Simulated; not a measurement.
# Ni2Sn2, PBE: a self-consistent calculation at fixed positions

Program: an electronic-structure code (development build), plane waves with its own PAW datasets. The cell matches entry 9008905 of the Crystallography Open Database, at 0.998 times its volume per atom.

## Input

Lengths are in Å, energies in eV and positions fractional. Keys for the starting density, mixing and convergence are left out.

```yaml
crystal:
  lattice:
    - [2.022352, 3.502816, 0.0]
    - [-2.022352, 3.502816, 0.0]
    - [0.0, 0.0, 5.118829]
  atoms:
    - { symbol: Ni, position: [0.0, 0.0, 0.0] }
    - { symbol: Ni, position: [0.0, 0.0, 0.5] }
    - { symbol: Sn, position: [0.33333, 0.33334, 0.25] }
    - { symbol: Sn, position: [0.66666, 0.66667, 0.75] }
kpoints:
  mp_grid: { grid: [5, 5, 4], shift: [0.0, 0.0, 0.0] }
magnetization:
  spin_polarized: false
scf:
  occupations: { method: gaussian, width: 0.0406 }
  lower_state_search: "off"
hamiltonian:
  pseudopotentials: { kind: paw }
  xc: pbe
basis:
  ecutwfc: 420
```

## Result

- Free energy: -23728.8380 eV per cell, -5932.2095 eV per atom (its zero depends on the PAW datasets)
- Energy extrapolated to zero smearing: -23728.8362 eV per cell
- Valence electrons: 64
- k-points at the start of the run: 15
- Spin: not polarised

Electrons near each atom are the smooth valence density's integral over a sphere (radii in Å: Ni 1.38, Sn 1.40). The spheres may overlap, only waves up to 11 Å⁻¹ are summed, and the values aren't ionic charges.

| Atom | Electrons |
|---|---|
| Ni 1 | 17.73 |
| Ni 2 | 17.73 |
| Sn 3 | 12.33 |
| Sn 4 | 12.33 |

Long-wave Fourier components of the smooth valence density, as the integral over the cell of the density times exp(-iG·r), in electrons:

| h k l | d, Å | Re | Im |
|---|---|---|---|
| 0 1 0 | 3.503 | 20.0 | 0.00 |
| 1 0 0 | 3.503 | 20.0 | 0.00 |
| 1 1 0 | 3.503 | 20.0 | 0.00 |
| 0 1 1 | 2.891 | -13.6 | 0.00 |
| 0 1 -1 | 2.891 | 13.6 | 0.00 |
| 1 0 1 | 2.891 | -13.6 | 0.00 |
| 1 0 -1 | 2.891 | 13.6 | 0.00 |
| 1 1 1 | 2.891 | 13.6 | 0.00 |
| 1 1 -1 | 2.891 | -13.6 | 0.00 |
| 0 0 2 | 2.559 | 10.9 | 0.00 |
| 0 1 2 | 2.067 | 26.9 | 0.00 |
| 0 1 -2 | 2.067 | 26.9 | 0.00 |
| 1 0 2 | 2.067 | 26.9 | 0.00 |
| 1 0 -2 | 2.067 | 26.9 | 0.00 |

This state isn't known to be the ground state. Spin polarisation was switched off, and a magnetic state may lie much lower.
